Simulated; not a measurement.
# Cd4S3K, a composed functional: a self-consistent calculation at fixed positions

Program: an electronic-structure code (development build), plane waves with its own PAW datasets. The cell is a known structure type with other elements put in, at an estimated volume. It was generated, and needn't be a real material.

## Input

Lengths are in Å, energies in eV and positions fractional. Keys for the starting density, mixing and convergence are left out.

```yaml
crystal:
  lattice:
    - [2.245226, 3.88884, 0.0]
    - [-2.245226, 3.88884, 0.0]
    - [0.0, -2.59256, 12.021005]
  atoms:
    - { symbol: Cd, position: [0.08918, 0.08918, 0.26754] }
    - { symbol: Cd, position: [0.91082, 0.91082, 0.73246] }
    - { symbol: Cd, position: [0.30141, 0.30141, 0.90423] }
    - { symbol: Cd, position: [0.69859, 0.69859, 0.09577] }
    - { symbol: S, position: [0.22775, 0.22775, 0.68325] }
    - { symbol: S, position: [0.77225, 0.77225, 0.31675] }
    - { symbol: S, position: [0.0, 0.0, 0.0] }
    - { symbol: K, position: [0.5, 0.5, 0.5] }
kpoints:
  mp_grid: { grid: [5, 5, 2], shift: [0.5, 0.5, 0.5] }
magnetization:
  spin_polarized: false
scf:
  occupations: { method: gaussian, width: 0.0194 }
  lower_state_search: "off"
hamiltonian:
  pseudopotentials: { kind: paw }
  xc: { exchange: r2scan, correlation: pbe }
basis:
  ecutwfc: 500
```

## Result

- Free energy: -37334.4270 eV per cell, -4666.8034 eV per atom (its zero depends on the PAW datasets)
- Energy extrapolated to zero smearing: -37334.4263 eV per cell
- Valence electrons: 107
- k-points at the start of the run: 15
- Spin: not polarised

Electrons near each atom are the smooth valence density's integral over a sphere (radii in Å: Cd 1.40, S 1.32, K 1.40). The spheres may overlap, only waves up to 11 Å⁻¹ are summed, and the values aren't ionic charges.

| Atom | Electrons |
|---|---|
| Cd 1 | 18.63 |
| Cd 2 | 18.63 |
| Cd 3 | 18.61 |
| Cd 4 | 18.61 |
| S 5 | 5.32 |
| S 6 | 5.32 |
| S 7 | 5.22 |
| K 8 | 7.83 |

Long-wave Fourier components of the smooth valence density, as its integral over the cell times exp(-iG·r), in electrons:

| h k l | d, Å | Re | Im |
|---|---|---|---|
| 0 0 1 | 12.021 | 20.3 | 0.00 |
| 0 0 2 | 6.011 | -16.2 | 0.00 |
| 0 0 3 | 4.007 | 7.91 | 0.00 |
| 1 0 0 | 3.866 | 15.0 | 0.00 |
| 0 1 0 | 3.866 | 15.0 | 0.00 |
| 1 1 -1 | 3.866 | 15.1 | 0.00 |
| 1 0 -1 | 3.801 | -8.58 | 0.00 |
| 1 1 0 | 3.801 | -8.56 | 0.00 |
| 0 1 -1 | 3.801 | -8.58 | 0.00 |
| 1 0 1 | 3.571 | 4.69 | 0.00 |
| 1 1 -2 | 3.571 | 4.73 | 0.00 |
| 0 1 1 | 3.571 | 4.69 | 0.00 |
| 1 0 -2 | 3.423 | -54.7 | 0.00 |
| 1 1 1 | 3.423 | -54.7 | 0.00 |

This state isn't known to be the ground state.
